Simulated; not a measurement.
# ZnAgF3, PBEsol: a self-consistent calculation at fixed positions

Program: an electronic-structure code (development build), plane waves with its own PAW datasets. The cell is a slab in vacuum. It was generated, and needn't be a real material.

## Input

Lengths are in Å, energies in eV and positions fractional. Keys for the starting density, mixing and convergence are left out.

```yaml
crystal:
  lattice:
    - [3.987599, 0.0, 0.0]
    - [0.032229, -4.015116, 0.0]
    - [0.0, 0.0, 15.220094]
  atoms:
    - { symbol: Zn, position: [0.503276, 0.49399, 0.064412] }
    - { symbol: Ag, position: [0.961053, 0.928513, 0.186517] }
    - { symbol: F, position: [0.497002, 0.99131, 0.057201] }
    - { symbol: F, position: [0.964868, 0.439302, 0.070534] }
    - { symbol: F, position: [0.412107, 0.449552, 0.194605] }
kpoints:
  mp_grid: { grid: [5, 5, 1], shift: [0.0, 0.5, 0.0] }
magnetization:
  spin_polarized: false
scf:
  occupations: { method: fermi_dirac, width: 0.0485 }
  lower_state_search: "off"
hamiltonian:
  pseudopotentials: { kind: paw }
  xc: pbesol
basis:
  ecutwfc: 420
```

## Result

- Free energy: -13203.2823 eV per cell, -2640.6565 eV per atom (its zero depends on the PAW datasets)
- Energy extrapolated to zero smearing: -13203.2823 eV per cell
- Valence electrons: 52
- k-points at the start of the run: 13
- Spin: not polarised

Electrons near each atom are the smooth valence density's integral over a sphere (radii in Å: Zn 1.40, Ag 1.40, F 0.96). The spheres may overlap, only waves up to 11 Å⁻¹ are summed, and the values aren't ionic charges.

| Atom | Electrons |
|---|---|
| Zn 1 | 11.61 |
| Ag 2 | 17.67 |
| F 3 | 6.68 |
| F 4 | 6.69 |
| F 5 | 6.62 |

Long-wave Fourier components of the smooth valence density, as its integral over the cell times exp(-iG·r), in electrons:

| h k l | d, Å | Re | Im |
|---|---|---|---|
| 0 0 1 | 15.220 | 33.2 | -33.8 |
| 0 0 2 | 7.610 | -0.48 | -34.8 |
| 0 0 3 | 5.073 | -12.5 | -12.4 |
| 0 1 0 | 4.015 | -1.47 | 2.20 |
| 1 0 0 | 3.987 | -0.45 | 1.77 |
| 0 1 1 | 3.882 | -1.69 | -2.90 |
| 0 1 -1 | 3.882 | -7.82 | 2.42 |
| 1 0 1 | 3.857 | -4.27 | -3.27 |
| 1 0 -1 | 3.857 | -5.94 | 6.42 |
| 0 0 4 | 3.805 | -0.12 | -0.73 |
| 0 1 2 | 3.551 | -8.17 | -2.74 |
| 0 1 -2 | 3.551 | -11.1 | -5.67 |
| 1 0 2 | 3.532 | -11.0 | 0.37 |
| 1 0 -2 | 3.532 | -14.0 | 1.45 |

This state isn't known to be the ground state.
